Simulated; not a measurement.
# Cl4Be2, Hartree-Fock: a self-consistent calculation at fixed positions

Program: an electronic-structure code (development build), plane waves with its own PAW datasets. The cell is a known structure type with other elements put in, at an estimated volume. It was generated, and needn't be a real material.

## Input

Lengths are in Å, energies in eV and positions fractional. Keys for the starting density, mixing and convergence are left out.

```yaml
crystal:
  lattice:
    - [0.0, 0.0, 5.374345]
    - [5.399554, 0.0, 0.0]
    - [2.699777, 5.044206, -2.687173]
  atoms:
    - { symbol: Cl, position: [0.11501, 0.09919, 0.23002] }
    - { symbol: Cl, position: [0.88499, 0.90081, 0.76998] }
    - { symbol: Cl, position: [0.38499, 0.32921, 0.76998] }
    - { symbol: Cl, position: [0.61501, 0.67079, 0.23002] }
    - { symbol: Be, position: [0.25, 0.0, 0.0] }
    - { symbol: Be, position: [0.75, 0.0, 0.0] }
kpoints:
  mp_grid: { grid: [2, 2, 2], shift: [0, 0, 0] }
magnetization:
  spin_polarized: false
scf:
  occupations: { method: fermi_dirac }
hamiltonian:
  pseudopotentials: { kind: paw }
  xc: hf
basis:
  ecutwfc: 420
```

## Result

The hybrid ran on the mesh above. Its free energy and density were then corrected to a 4×4×4 mesh, by adding the change that a PBE run showed between the two meshes.

- Free energy: -4449.6214 eV per cell, -741.6036 eV per atom (its zero depends on the PAW datasets)
- Valence electrons: 32
- k-points at the start of the run: 5
- Spin: not polarised

Electrons near each atom are the smooth valence density's integral over a sphere (radii in Å: Cl 1.28, Be 1.31). The spheres may overlap, only waves up to 11 Å⁻¹ are summed, and the values aren't ionic charges.

| Atom | Electrons |
|---|---|
| Cl 1 | 6.30 |
| Cl 2 | 6.30 |
| Cl 3 | 6.30 |
| Cl 4 | 6.30 |
| Be 5 | 2.05 |
| Be 6 | 2.05 |

Long-wave Fourier components of the smooth valence density, as its integral over the cell times exp(-iG·r), in electrons:

| h k l | d, Å | Re | Im |
|---|---|---|---|
| 0 0 1 | 5.044 | 4.95 | 0.00 |
| 0 1 0 | 4.761 | 5.55 | 0.00 |
| 0 1 1 | 4.761 | 5.55 | 0.00 |
| 1 1 1 | 3.040 | -13.8 | 0.00 |
| 1 1 -1 | 3.040 | 13.8 | 0.00 |
| 1 -1 0 | 3.040 | 13.8 | 0.00 |
| 1 -1 -2 | 3.040 | -13.8 | 0.00 |
| 0 1 2 | 2.854 | -1.08 | 0.00 |
| 0 1 -1 | 2.854 | -1.08 | 0.00 |
| 0 2 1 | 2.700 | -9.81 | 0.00 |
| 2 0 -1 | 2.687 | 11.4 | 0.00 |
| 0 0 2 | 2.522 | -9.41 | 0.00 |
| 0 2 0 | 2.380 | -0.85 | 0.00 |
| 0 2 2 | 2.380 | -0.85 | 0.00 |

This state isn't known to be the ground state.
